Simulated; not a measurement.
# Sr2AuO6W, r2SCAN: a self-consistent calculation at fixed positions

Program: an electronic-structure code (development build), plane waves with its own PAW datasets. The cell is a known structure type with other elements put in, at an estimated volume. It was generated, and needn't be a real material.

## Input

Lengths are in Å, energies in eV and positions fractional. Keys for the starting density, mixing and convergence are left out.

```yaml
crystal:
  lattice:
    - [0.0, 5.461583, 0.0]
    - [5.461583, 0.0, 0.0]
    - [2.730791, 2.730791, -4.233003]
  atoms:
    - { symbol: Sr, position: [0.75, 0.25, 0.5] }
    - { symbol: Sr, position: [0.25, 0.75, 0.5] }
    - { symbol: Au, position: [0.0, 0.0, 0.0] }
    - { symbol: O, position: [0.276, 0.276, 0.448] }
    - { symbol: O, position: [0.724, 0.724, 0.552] }
    - { symbol: W, position: [0.5, 0.5, 0.0] }
    - { symbol: O, position: [0.213, 0.289, 0.0] }
    - { symbol: O, position: [0.289, 0.787, 0.0] }
    - { symbol: O, position: [0.787, 0.711, 0.0] }
    - { symbol: O, position: [0.711, 0.213, 0.0] }
kpoints:
  mp_grid: { grid: [4, 4, 4], shift: [0.0, 0.0, 0.5] }
magnetization:
  spin_polarized: false
scf:
  occupations: { method: fermi_dirac }
  lower_state_search: "off"
hamiltonian:
  pseudopotentials: { kind: paw }
  xc: r2scan
basis:
  ecutwfc: 500
```

## Result

- Free energy: -34087.7146 eV per cell, -3408.7715 eV per atom (its zero depends on the PAW datasets)
- Energy extrapolated to zero smearing: -34087.6848 eV per cell
- Valence electrons: 89
- k-points at the start of the run: 12
- Spin: not polarised

Electrons near each atom are the smooth valence density's integral over a sphere (radii in Å: Sr 1.40, Au 1.40, O 0.95, W 1.40). The spheres may overlap, only waves up to 11 Å⁻¹ are summed, and the values aren't ionic charges.

| Atom | Electrons |
|---|---|
| Sr 1 | 8.02 |
| Sr 2 | 8.02 |
| Au 3 | 18.59 |
| O 4 | 5.80 |
| O 5 | 5.80 |
| W 6 | 13.50 |
| O 7 | 5.83 |
| O 8 | 5.83 |
| O 9 | 5.83 |
| O 10 | 5.83 |

Long-wave Fourier components of the smooth valence density, as its integral over the cell times exp(-iG·r), in electrons:

| h k l | d, Å | Re | Im |
|---|---|---|---|
| 0 1 0 | 4.589 | 3.15 | 0.00 |
| 0 1 1 | 4.589 | 3.15 | 0.00 |
| 1 0 0 | 4.589 | 3.15 | 0.00 |
| 1 0 1 | 4.589 | 3.15 | 0.00 |
| 0 0 1 | 4.233 | 22.4 | 0.00 |
| 1 -1 0 | 3.862 | 20.1 | 0.00 |
| 1 1 1 | 3.862 | 20.1 | 0.00 |
| 1 1 2 | 2.853 | 17.2 | 0.00 |
| 1 -1 1 | 2.853 | 17.2 | 0.00 |
| 1 -1 -1 | 2.853 | 17.2 | 0.00 |
| 1 1 0 | 2.853 | 17.2 | 0.00 |
| 0 2 1 | 2.731 | 18.9 | 0.00 |
| 2 0 1 | 2.731 | 18.9 | 0.00 |
| 0 1 2 | 2.507 | 7.57 | 0.00 |

This state isn't known to be the ground state.
